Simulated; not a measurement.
# Pt2Bi2, HSE06: a self-consistent calculation at fixed positions

Program: an electronic-structure code (development build), plane waves with its own PAW datasets. The cell matches entry 9008911 of the Crystallography Open Database, at 0.974 times its volume per atom.

## Input

Lengths are in Å, energies in eV and positions fractional. Keys for the starting density, mixing and convergence are left out.

```yaml
crystal:
  lattice:
    - [4.277752, 0.0, 0.0]
    - [-2.138876, 3.704642, 0.0]
    - [0.0, 0.0, 5.442609]
  atoms:
    - { symbol: Pt, position: [0.0, 0.0, 0.0] }
    - { symbol: Pt, position: [0.0, 0.0, 0.5] }
    - { symbol: Bi, position: [0.33333, 0.66667, 0.25] }
    - { symbol: Bi, position: [0.66666, 0.33333, 0.75] }
kpoints:
  mp_grid: { grid: [3, 3, 2], shift: [0, 0, 0] }
magnetization:
  spin_polarized: false
scf:
  occupations: { method: fermi_dirac }
hamiltonian:
  pseudopotentials: { kind: paw }
  xc: hse06
basis:
  ecutwfc: 420
```

## Result

The hybrid ran on the mesh above. Its free energy and density were then corrected to a 5×5×4 mesh, by adding the change that a PBE run showed between the two meshes.

- Free energy: -49852.3556 eV per cell, -12463.0889 eV per atom (its zero depends on the PAW datasets)
- Valence electrons: 66
- k-points at the start of the run: 6
- Spin: not polarised

Electrons near each atom are the smooth valence density's integral over a sphere (radii in Å: Pt 1.40, Bi 1.40). The spheres may overlap, only waves up to 11 Å⁻¹ are summed, and the values aren't ionic charges.

| Atom | Electrons |
|---|---|
| Pt 1 | 17.19 |
| Pt 2 | 17.19 |
| Bi 3 | 12.88 |
| Bi 4 | 12.88 |

Long-wave Fourier components of the smooth valence density, as its integral over the cell times exp(-iG·r), in electrons:

| h k l | d, Å | Re | Im |
|---|---|---|---|
| 0 1 0 | 3.705 | 16.1 | 0.00 |
| 1 0 0 | 3.705 | 16.1 | 0.00 |
| 1 -1 0 | 3.705 | 16.1 | 0.00 |
| 0 1 1 | 3.062 | 13.9 | 0.00 |
| 0 1 -1 | 3.062 | -13.9 | 0.00 |
| 1 0 1 | 3.062 | -13.9 | 0.00 |
| 1 0 -1 | 3.062 | 13.9 | 0.00 |
| 1 -1 1 | 3.062 | 13.9 | 0.00 |
| 1 -1 -1 | 3.062 | -13.9 | 0.00 |
| 0 0 2 | 2.721 | 5.76 | 0.00 |
| 0 1 2 | 2.193 | 20.0 | 0.00 |
| 0 1 -2 | 2.193 | 20.0 | 0.00 |
| 1 0 2 | 2.193 | 20.0 | 0.00 |
| 1 0 -2 | 2.193 | 20.0 | 0.00 |

This state isn't known to be the ground state.
